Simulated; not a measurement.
# Se2LiV, a composed functional: a self-consistent calculation at fixed positions

Program: an electronic-structure code (development build), plane waves with its own PAW datasets. The cell is a known structure type with other elements put in, then strained and with its atoms displaced. It was generated, and needn't be a real material.

## Input

Lengths are in Å, energies in eV and positions fractional. Keys for the starting density, mixing and convergence are left out.

```yaml
crystal:
  lattice:
    - [3.616511, 0.062146, 0.125052]
    - [-1.754436, 2.965206, -0.02314]
    - [0.227075, 0.082583, 6.389415]
  atoms:
    - { symbol: Se, position: [0.327254, 0.72677, 0.214127], spin: 0.0 }
    - { symbol: Se, position: [0.72441, 0.305465, 0.751951], spin: 0.0 }
    - { symbol: Li, position: [0.034031, 0.020138, 0.508556], spin: 0.0 }
    - { symbol: V, position: [0.969433, 0.971269, 0.010234], spin: 2.0 }
kpoints:
  mp_grid: { grid: [4, 4, 2], shift: [0, 0, 0] }
magnetization:
  spin_polarized: true
scf:
  occupations: { method: fermi_dirac }
hamiltonian:
  pseudopotentials: { kind: paw }
  xc: { preset: r2scan0, exx: 0.168 }
basis:
  ecutwfc: 500
```

## Result

The hybrid ran on the mesh above. Its free energy and density were then corrected to a 6×6×3 mesh, by adding the change that an r2SCAN run showed between the two meshes.

- Free energy: -14080.5776 eV per cell, -3520.1444 eV per atom (its zero depends on the PAW datasets)
- Valence electrons: 48
- k-points at the start of the run: 20
- Spin: collinear
- Total spin moment of the cell: about 2.0 μB

Electrons near each atom are the smooth valence density's integral over a sphere (radii in Å: Se 1.40, Li 1.40, V 1.40). The spheres may overlap, only waves up to 11 Å⁻¹ are summed, and the values aren't ionic charges. The spin moments are the program's own, from other spheres that don't overlap.

| Atom | Electrons | Spin moment, μB |
|---|---|---|
| Se 1 | 15.39 | -0.07 |
| Se 2 | 15.24 | -0.09 |
| Li 3 | 2.86 | 0.00 |
| V 4 | 12.27 | 1.83 |

Long-wave Fourier components of the smooth valence density, as its integral over the cell times exp(-iG·r), in electrons:

| h k l | d, Å | Re | Im |
|---|---|---|---|
| 0 0 1 | 6.376 | 12.4 | -0.20 |
| 0 0 2 | 3.188 | -11.2 | -6.03 |
| 1 0 0 | 3.138 | 3.21 | 2.38 |
| 1 -1 0 | 3.045 | -8.37 | 1.10 |
| 0 1 0 | 2.994 | 4.71 | 1.83 |
| 1 0 1 | 2.901 | -14.7 | 2.71 |
| 1 -1 1 | 2.799 | 15.2 | 0.26 |
| 1 0 -1 | 2.737 | 23.6 | -2.68 |
| 0 1 1 | 2.736 | 25.2 | 1.32 |
| 1 -1 -1 | 2.700 | -6.81 | 2.80 |
| 0 1 -1 | 2.685 | -13.9 | 6.17 |
| 1 0 2 | 2.323 | 9.74 | 0.00 |
| 1 -1 2 | 2.255 | 24.3 | 1.41 |
| 0 1 2 | 2.209 | 15.9 | 0.80 |

This state isn't known to be the ground state.
